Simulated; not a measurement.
# F6Mo2, PBE: a self-consistent calculation at fixed positions

Program: an electronic-structure code (development build), plane waves with its own PAW datasets. The cell is disordered. It was generated, and needn't be a real material.

## Input

Lengths are in Å, energies in eV and positions fractional. Keys for the starting density, mixing and convergence are left out.

```yaml
crystal:
  lattice:
    - [5.584356, -1.568892, 0.064253]
    - [-0.26004, 4.552637, -0.475904]
    - [-1.00425, -0.041889, 4.782064]
  atoms:
    - { symbol: F, position: [0.655717, 0.050082, 0.287405] }
    - { symbol: F, position: [0.907274, 0.625861, 0.025665] }
    - { symbol: F, position: [0.746347, 0.329144, 0.664104] }
    - { symbol: F, position: [0.323992, 0.526555, 0.160422] }
    - { symbol: F, position: [0.945538, 0.23534, 0.116164] }
    - { symbol: F, position: [0.655488, 0.475169, 0.283828] }
    - { symbol: Mo, position: [0.518817, 0.741595, 0.736288] }
    - { symbol: Mo, position: [0.075293, 0.044537, 0.613481] }
kpoints:
  mp_grid: { grid: [4, 4, 4], shift: [0.5, 0.5, 0.5] }
magnetization:
  spin_polarized: false
scf:
  occupations: { method: fermi_dirac }
  lower_state_search: "off"
hamiltonian:
  pseudopotentials: { kind: paw }
  xc: pbe
basis:
  ecutwfc: 420
```

## Result

- Free energy: -14740.7353 eV per cell, -1842.5919 eV per atom (its zero depends on the PAW datasets)
- Energy extrapolated to zero smearing: -14740.5168 eV per cell
- Valence electrons: 70
- k-points at the start of the run: 32
- Spin: not polarised

Electrons near each atom are the smooth valence density's integral over a sphere (radii in Å: F 0.96, Mo 1.40). The spheres may overlap, only waves up to 11 Å⁻¹ are summed, and the values aren't ionic charges.

| Atom | Electrons |
|---|---|
| F 1 | 6.52 |
| F 2 | 6.50 |
| F 3 | 6.54 |
| F 4 | 6.51 |
| F 5 | 6.51 |
| F 6 | 6.49 |
| Mo 7 | 11.72 |
| Mo 8 | 11.75 |

Long-wave Fourier components of the smooth valence density, as the integral over the cell of the density times exp(-iG·r), in electrons:

| h k l | d, Å | Re | Im |
|---|---|---|---|
| 1 0 0 | 5.340 | 0.08 | 13.4 |
| 0 0 1 | 4.732 | -0.49 | -0.27 |
| 0 1 0 | 4.274 | -4.14 | -1.89 |
| 1 -1 0 | 4.112 | 2.60 | 8.59 |
| 1 0 -1 | 4.032 | 0.20 | -0.57 |
| 0 1 -1 | 3.480 | -3.93 | -3.39 |
| 1 0 1 | 3.196 | 7.25 | 0.15 |
| 1 -1 -1 | 3.125 | -5.42 | -0.29 |
| 1 -1 1 | 3.084 | -2.83 | 7.37 |
| 0 1 1 | 2.933 | -16.8 | 11.2 |
| 1 1 0 | 2.881 | 11.8 | -12.6 |
| 1 1 -1 | 2.772 | -21.9 | 3.30 |
| 2 -1 0 | 2.735 | 11.2 | -19.6 |
| 2 0 0 | 2.670 | 4.17 | -4.47 |

This state isn't known to be the ground state.
